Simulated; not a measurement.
# ClLuO4Mo2, a composed functional: a self-consistent calculation at fixed positions

Program: an electronic-structure code (development build), plane waves with its own PAW datasets. The cell is a known structure type with other elements put in, at an estimated volume. It was generated, and needn't be a real material.

## Input

Lengths are in Å, energies in eV and positions fractional. Keys for the starting density, mixing and convergence are left out.

```yaml
crystal:
  lattice:
    - [3.445597, 0.0, 0.0]
    - [0.0, 3.445597, 0.0]
    - [0.0, 0.0, 7.981326]
  atoms:
    - { symbol: Cl, position: [0.0, 0.0, 0.5] }
    - { symbol: Lu, position: [0.0, 0.0, 0.0] }
    - { symbol: O, position: [0.5, 0.0, 0.848] }
    - { symbol: O, position: [0.0, 0.5, 0.848] }
    - { symbol: O, position: [0.5, 0.0, 0.152] }
    - { symbol: O, position: [0.0, 0.5, 0.152] }
    - { symbol: Mo, position: [0.5, 0.5, 0.7193] }
    - { symbol: Mo, position: [0.5, 0.5, 0.2807] }
kpoints:
  mp_grid: { grid: [3, 3, 1], shift: [0, 0, 0] }
magnetization:
  spin_polarized: false
scf:
  occupations: { method: fermi_dirac, width: 0.0139 }
hamiltonian:
  pseudopotentials: { kind: paw }
  xc:
    exchange: pbe
    correlation: pbe
    exx: { coeff: 0.14, omega: 0.292 }
basis:
  ecutwfc: 420
```

## Result

The hybrid ran on the mesh above. Its free energy and density were then corrected to a 5×5×3 mesh, by adding the change that a PBE run showed between the two meshes.

- Free energy: -27996.0923 eV per cell, -3499.5115 eV per atom (its zero depends on the PAW datasets)
- Valence electrons: 84
- k-points at the start of the run: 3
- Spin: not polarised

Electrons near each atom are the smooth valence density's integral over a sphere (radii in Å: Cl 1.28, Lu 1.40, O 0.95, Mo 1.40). The spheres may overlap, only waves up to 11 Å⁻¹ are summed, and the values aren't ionic charges.

| Atom | Electrons |
|---|---|
| Cl 1 | 6.20 |
| Lu 2 | 23.92 |
| O 3 | 5.91 |
| O 4 | 5.91 |
| O 5 | 5.91 |
| O 6 | 5.91 |
| Mo 7 | 12.94 |
| Mo 8 | 12.94 |

Long-wave Fourier components of the smooth valence density, as its integral over the cell times exp(-iG·r), in electrons:

| h k l | d, Å | Re | Im |
|---|---|---|---|
| 0 0 1 | 7.981 | 25.6 | 0.00 |
| 0 0 2 | 3.991 | -0.15 | 0.00 |
| 0 1 0 | 3.446 | 5.38 | 0.00 |
| 1 0 0 | 3.446 | 5.38 | 0.00 |
| 0 1 1 | 3.163 | 17.3 | 0.00 |
| 0 1 -1 | 3.163 | 17.3 | 0.00 |
| 1 0 1 | 3.163 | 17.3 | 0.00 |
| 1 0 -1 | 3.163 | 17.3 | 0.00 |
| 0 0 3 | 2.660 | 4.25 | 0.00 |
| 0 1 2 | 2.608 | 30.7 | 0.00 |
| 0 1 -2 | 2.608 | 30.7 | 0.00 |
| 1 0 2 | 2.608 | 30.7 | 0.00 |
| 1 0 -2 | 2.608 | 30.7 | 0.00 |
| 1 1 0 | 2.436 | 14.3 | 0.00 |

This state isn't known to be the ground state.
